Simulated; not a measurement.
# La2Co2FeC, PBE: a self-consistent calculation at fixed positions

Program: an electronic-structure code (development build), plane waves with its own PAW datasets. The cell is a known structure type with other elements put in, then strained and with its atoms displaced. It was generated, and needn't be a real material.

## Input

Lengths are in Å, energies in eV and positions fractional. Keys for the starting density, mixing and convergence are left out.

```yaml
crystal:
  lattice:
    - [-2.028727, 2.880176, 4.332712]
    - [4.211126, 0.030595, 0.050144]
    - [2.073449, 3.039228, -4.419133]
  atoms:
    - { symbol: La, position: [0.223241, 0.700296, 0.833564] }
    - { symbol: La, position: [0.828198, 0.351291, 0.194139] }
    - { symbol: Co, position: [0.281109, 0.963402, 0.326118] }
    - { symbol: Co, position: [0.72197, 0.012454, 0.713737] }
    - { symbol: Fe, position: [0.447696, 0.43521, 0.502456] }
    - { symbol: C, position: [0.027157, 0.040262, 0.98053] }
kpoints:
  mp_grid: { grid: [4, 5, 4], shift: [0.5, 0.0, 0.5] }
magnetization:
  spin_polarized: false
scf:
  occupations: { method: fermi_dirac }
  lower_state_search: "off"
hamiltonian:
  pseudopotentials: { kind: paw }
  xc: pbe
basis:
  ecutwfc: 420
```

## Result

- Free energy: -27483.6018 eV per cell, -4580.6003 eV per atom (its zero depends on the PAW datasets)
- Energy extrapolated to zero smearing: -27483.4680 eV per cell
- Valence electrons: 76
- k-points at the start of the run: 40
- Spin: not polarised

Electrons near each atom are the smooth valence density's integral over a sphere (radii in Å: La 1.40, Co 1.39, Fe 1.40, C 1.06). The spheres may overlap, only waves up to 11 Å⁻¹ are summed, and the values aren't ionic charges.

| Atom | Electrons |
|---|---|
| La 1 | 8.32 |
| La 2 | 8.29 |
| Co 3 | 17.24 |
| Co 4 | 17.30 |
| Fe 5 | 15.68 |
| C 6 | 4.04 |

Long-wave Fourier components of the smooth valence density, as its integral over the cell times exp(-iG·r), in electrons:

| h k l | d, Å | Re | Im |
|---|---|---|---|
| 0 0 1 | 4.978 | -14.9 | 1.43 |
| 1 0 0 | 4.844 | -10.9 | -5.81 |
| 1 0 -1 | 4.399 | 35.2 | 7.74 |
| 0 1 0 | 3.834 | 13.5 | -2.89 |
| 1 -1 -1 | 3.761 | 14.7 | 1.52 |
| 0 1 1 | 3.455 | -0.91 | 7.12 |
| 1 -1 0 | 3.406 | -3.71 | 0.03 |
| 1 0 1 | 2.958 | -0.63 | 4.38 |
| 0 1 -1 | 2.742 | 4.60 | 1.02 |
| 1 1 0 | 2.721 | 13.6 | 4.87 |
| 1 -1 -2 | 2.713 | 9.30 | -1.43 |
| 1 0 -2 | 2.659 | -25.2 | -7.40 |
| 2 -1 -1 | 2.646 | 13.3 | 1.86 |
| 2 0 -1 | 2.597 | -12.0 | -6.10 |

This state isn't known to be the ground state.
